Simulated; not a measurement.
# TbPd2Si2, PBE +U: a self-consistent calculation at fixed positions

Program: an electronic-structure code (development build), plane waves with its own PAW datasets. The cell matches entry 1539556 of the Crystallography Open Database, at 0.971 times its volume per atom.

## Input

Lengths are in Å, energies in eV and positions fractional. Keys for the starting density, mixing and convergence are left out.

```yaml
crystal:
  lattice:
    - [-2.01195953, 2.01195953, 4.90238724]
    - [2.01195953, -2.01195953, 4.90238724]
    - [2.01195953, 2.01195953, -4.90238724]
  atoms:
    - { symbol: Tb, position: [0.0, 0.0, 0.0], spin: 6.0 }
    - { symbol: Pd, position: [0.75, 0.25, 0.5], spin: 1.0 }
    - { symbol: Pd, position: [0.25, 0.75, 0.5], spin: 1.0 }
    - { symbol: Si, position: [0.383, 0.383, 0.0] }
    - { symbol: Si, position: [0.617, 0.617, 0.0] }
kpoints:
  mp_grid: { grid: [5, 5, 6], shift: [0.5, 0.5, 0.5] }
magnetization:
  spin_polarized: true
scf:
  occupations: { method: fermi_dirac }
hamiltonian:
  pseudopotentials: { kind: paw }
  xc: pbe
  hubbard: { projectors: atomic, sites: [{ species: Tb, l: f, u_eff: 4.2 }] }
basis:
  ecutwfc: 420
```

## Result

- Free energy: -25165.0934 eV per cell, -5033.0187 eV per atom (its zero depends on the PAW datasets)
- Energy extrapolated to zero smearing: -25165.0521 eV per cell
- Valence electrons: 63
- k-points at the start of the run: 45
- Spin: collinear
- Total spin moment of the cell: about 6.1 μB

Electrons near each atom are the smooth valence density's integral over a sphere (radii in Å: Tb 1.40, Pd 1.40, Si 1.40). The spheres may overlap, only waves up to 11 Å⁻¹ are summed, and the values aren't ionic charges. The spin moments are the program's own, from other spheres that don't overlap.

| Atom | Electrons | Spin moment, μB |
|---|---|---|
| Tb 1 | 16.76 | 6.06 |
| Pd 2 | 17.74 | 0.00 |
| Pd 3 | 17.74 | 0.00 |
| Si 4 | 3.96 | -0.01 |
| Si 5 | 3.96 | -0.01 |

Eigenvalues of the Hubbard occupation matrices (spin up; spin down):

- Tb 1 4f: 1.00 1.00 1.00 1.00 1.00 1.00 1.00; 0.01 0.01 0.01 0.01 0.01 0.01 1.00

Long-wave Fourier components of the smooth valence density, as its integral over the cell times exp(-iG·r), in electrons:

| h k l | d, Å | Re | Im |
|---|---|---|---|
| 1 1 -1 | 4.902 | -14.4 | 0.00 |
| 0 1 0 | 3.723 | 10.7 | 0.00 |
| 0 1 -1 | 3.723 | 10.7 | 0.00 |
| 1 0 0 | 3.723 | 10.7 | 0.00 |
| 1 0 -1 | 3.723 | 10.7 | 0.00 |
| 0 0 1 | 2.845 | -9.50 | 0.00 |
| 1 -1 0 | 2.845 | -9.50 | 0.00 |
| 1 2 -2 | 2.537 | 10.6 | 0.00 |
| 1 2 -1 | 2.537 | 10.6 | 0.00 |
| 2 1 -2 | 2.537 | 10.6 | 0.00 |
| 2 1 -1 | 2.537 | 10.6 | 0.00 |
| 0 2 -1 | 2.461 | 29.0 | 0.00 |
| 1 1 0 | 2.461 | 29.0 | 0.00 |
| 1 1 -2 | 2.461 | 29.0 | 0.00 |

This state isn't known to be the ground state. An open f shell has many self-consistent states, and a run often ends in a higher one.
